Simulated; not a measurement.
# UNi2Ge2, PBE: a self-consistent calculation at fixed positions

Program: an electronic-structure code (development build), plane waves with its own PAW datasets. The cell matches entry 1540359 of the Crystallography Open Database, at 1.006 times its volume per atom.

## Input

Lengths are in Å, energies in eV and positions fractional. Keys for the starting density, mixing and convergence are left out.

```yaml
crystal:
  lattice:
    - [0.0, 4.114027, 0.0]
    - [4.114027, 0.0, 0.0]
    - [2.057014, 2.057014, -4.741251]
  atoms:
    - { symbol: U, position: [0.0, 0.0, 0.0] }
    - { symbol: Ni, position: [0.75, 0.25, 0.5] }
    - { symbol: Ni, position: [0.25, 0.75, 0.5] }
    - { symbol: Ge, position: [0.376, 0.376, 0.248] }
    - { symbol: Ge, position: [0.624, 0.624, 0.752] }
kpoints:
  mp_grid: { grid: [5, 5, 4], shift: [0.0, 0.0, 0.5] }
magnetization:
  spin_polarized: false
scf:
  occupations: { method: fermi_dirac }
  lower_state_search: "off"
hamiltonian:
  pseudopotentials: { kind: paw }
  xc: pbe
basis:
  ecutwfc: 420
```

## Result

- Free energy: -34361.7950 eV per cell, -6872.3590 eV per atom (its zero depends on the PAW datasets)
- Energy extrapolated to zero smearing: -34361.6406 eV per cell
- Valence electrons: 78
- k-points at the start of the run: 30
- Spin: not polarised

Electrons near each atom are the smooth valence density's integral over a sphere (radii in Å: U 1.40, Ni 1.38, Ge 1.40). The spheres may overlap, only waves up to 11 Å⁻¹ are summed, and the values aren't ionic charges.

| Atom | Electrons |
|---|---|
| U 1 | 10.90 |
| Ni 2 | 17.77 |
| Ni 3 | 17.77 |
| Ge 4 | 13.31 |
| Ge 5 | 13.31 |

Long-wave Fourier components of the smooth valence density, as the integral over the cell of the density times exp(-iG·r), in electrons:

| h k l | d, Å | Re | Im |
|---|---|---|---|
| 0 0 1 | 4.741 | -22.3 | 0.00 |
| 0 1 0 | 3.774 | -8.01 | 0.00 |
| 0 1 1 | 3.774 | -8.01 | 0.00 |
| 1 0 0 | 3.774 | -8.01 | 0.00 |
| 1 0 1 | 3.774 | -8.01 | 0.00 |
| 1 1 1 | 2.909 | -2.81 | 0.00 |
| 1 -1 0 | 2.909 | -2.81 | 0.00 |
| 0 1 2 | 2.506 | 15.8 | 0.00 |
| 0 1 -1 | 2.506 | 15.8 | 0.00 |
| 1 0 2 | 2.506 | 15.8 | 0.00 |
| 1 0 -1 | 2.506 | 15.8 | 0.00 |
| 1 1 0 | 2.479 | 28.4 | 0.00 |
| 1 1 2 | 2.479 | 28.4 | 0.00 |
| 1 -1 1 | 2.479 | 28.4 | 0.00 |

This state isn't known to be the ground state. Spin polarisation was switched off, and a magnetic state may lie much lower.
